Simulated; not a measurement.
# SbTm, PBE: a self-consistent calculation at fixed positions

Program: an electronic-structure code (development build), plane waves with its own PAW datasets. The cell matches entry 9008752 of the Crystallography Open Database, at 1.011 times its volume per atom.

## Input

Lengths are in Å, energies in eV and positions fractional. Keys for the starting density, mixing and convergence are left out.

```yaml
crystal:
  lattice:
    - [0.0, 3.052959, 3.052959]
    - [3.052959, 0.0, 3.052959]
    - [3.052959, 3.052959, 0.0]
  atoms:
    - { symbol: Sb, position: [0.0, 0.0, 0.0] }
    - { symbol: Tm, position: [0.5, 0.5, 0.5] }
kpoints:
  mp_grid: { grid: [5, 5, 5], shift: [0.0, 0.0, 0.0] }
magnetization:
  spin_polarized: false
scf:
  occupations: { method: fermi_dirac }
  lower_state_search: "off"
hamiltonian:
  pseudopotentials: { kind: paw }
  xc: pbe
basis:
  ecutwfc: 420
```

## Result

- Free energy: -19397.6954 eV per cell, -9698.8477 eV per atom (its zero depends on the PAW datasets)
- Energy extrapolated to zero smearing: -19397.5090 eV per cell
- Valence electrons: 38
- k-points at the start of the run: 10
- Spin: not polarised

Electrons near each atom are the smooth valence density's integral over a sphere (radii in Å: Sb 1.40, Tm 1.40). The spheres may overlap, only waves up to 11 Å⁻¹ are summed, and the values aren't ionic charges.

| Atom | Electrons |
|---|---|
| Sb 1 | 13.27 |
| Tm 2 | 20.82 |

Long-wave Fourier components of the smooth valence density, as its integral over the cell times exp(-iG·r), in electrons:

| h k l | d, Å | Re | Im |
|---|---|---|---|
| 0 0 1 | 3.525 | -7.02 | 0.00 |
| 0 1 0 | 3.525 | -7.02 | 0.00 |
| 1 0 0 | 3.525 | -7.02 | 0.00 |
| 1 1 1 | 3.525 | -7.02 | 0.00 |
| 0 1 1 | 3.053 | 24.9 | 0.00 |
| 1 0 1 | 3.053 | 24.9 | 0.00 |
| 1 1 0 | 3.053 | 24.9 | 0.00 |
| 0 1 -1 | 2.159 | 18.9 | 0.00 |
| 1 0 -1 | 2.159 | 18.9 | 0.00 |
| 1 1 2 | 2.159 | 18.9 | 0.00 |
| 1 2 1 | 2.159 | 18.9 | 0.00 |
| 1 -1 0 | 2.159 | 18.9 | 0.00 |
| 2 1 1 | 2.159 | 18.9 | 0.00 |
| 0 1 2 | 1.841 | -5.48 | 0.00 |

This state isn't known to be the ground state.
